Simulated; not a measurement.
# AuRu2, ωPBEh: a self-consistent calculation at fixed positions

Program: an electronic-structure code (development build), plane waves with its own PAW datasets. The cell is a known structure type with other elements put in, at an estimated volume. It was generated, and needn't be a real material.

## Input

Lengths are in Å, energies in eV and positions fractional. Keys for the starting density, mixing and convergence are left out.

```yaml
crystal:
  lattice:
    - [0.0, 3.00044442, 3.00044442]
    - [3.00044442, 0.0, 3.00044442]
    - [3.00044442, 3.00044442, 0.0]
  atoms:
    - { symbol: Au, position: [0.0, 0.0, 0.0], spin: 0.0 }
    - { symbol: Ru, position: [0.25, 0.25, 0.25], spin: 2.0 }
    - { symbol: Ru, position: [0.75, 0.75, 0.75], spin: -2.0 }
kpoints:
  mp_grid: { grid: [5, 5, 5], shift: [0, 0, 0] }
magnetization:
  spin_polarized: true
scf:
  occupations: { method: fermi_dirac }
hamiltonian:
  pseudopotentials: { kind: paw }
  xc: wpbeh
basis:
  ecutwfc: 420
```

## Result

- Free energy: -24893.6646 eV per cell, -8297.8882 eV per atom (its zero depends on the PAW datasets)
- Energy extrapolated to zero smearing: -24893.6387 eV per cell
- Valence electrons: 51
- k-points at the start of the run: 10
- Spin: collinear
- Total spin moment of the cell: about -5.0 μB

Electrons near each atom are the smooth valence density's integral over a sphere (radii in Å: Au 1.40, Ru 1.40). The spheres may overlap, only waves up to 11 Å⁻¹ are summed, and the values aren't ionic charges. The spin moments are the program's own, from other spheres that don't overlap.

| Atom | Electrons | Spin moment, μB |
|---|---|---|
| Au 1 | 18.36 | -0.31 |
| Ru 2 | 14.98 | -2.30 |
| Ru 3 | 15.01 | -2.17 |

Long-wave Fourier components of the smooth valence density, as its integral over the cell times exp(-iG·r), in electrons:

| h k l | d, Å | Re | Im |
|---|---|---|---|
| 0 0 1 | 3.465 | 13.1 | 0.01 |
| 0 1 0 | 3.465 | 13.1 | 0.01 |
| 1 0 0 | 3.465 | 13.1 | 0.01 |
| 1 1 1 | 3.465 | 13.1 | -0.01 |
| 0 1 1 | 3.000 | -7.51 | 0.00 |
| 1 0 1 | 3.000 | -7.51 | 0.00 |
| 1 1 0 | 3.000 | -7.51 | 0.00 |
| 0 1 -1 | 2.122 | 20.4 | 0.00 |
| 1 0 -1 | 2.122 | 20.4 | 0.00 |
| 1 1 2 | 2.122 | 20.4 | 0.00 |
| 1 2 1 | 2.122 | 20.4 | 0.00 |
| 1 -1 0 | 2.122 | 20.4 | 0.00 |
| 2 1 1 | 2.122 | 20.4 | 0.00 |
| 0 1 2 | 1.809 | 5.75 | -0.01 |

This state isn't known to be the ground state.
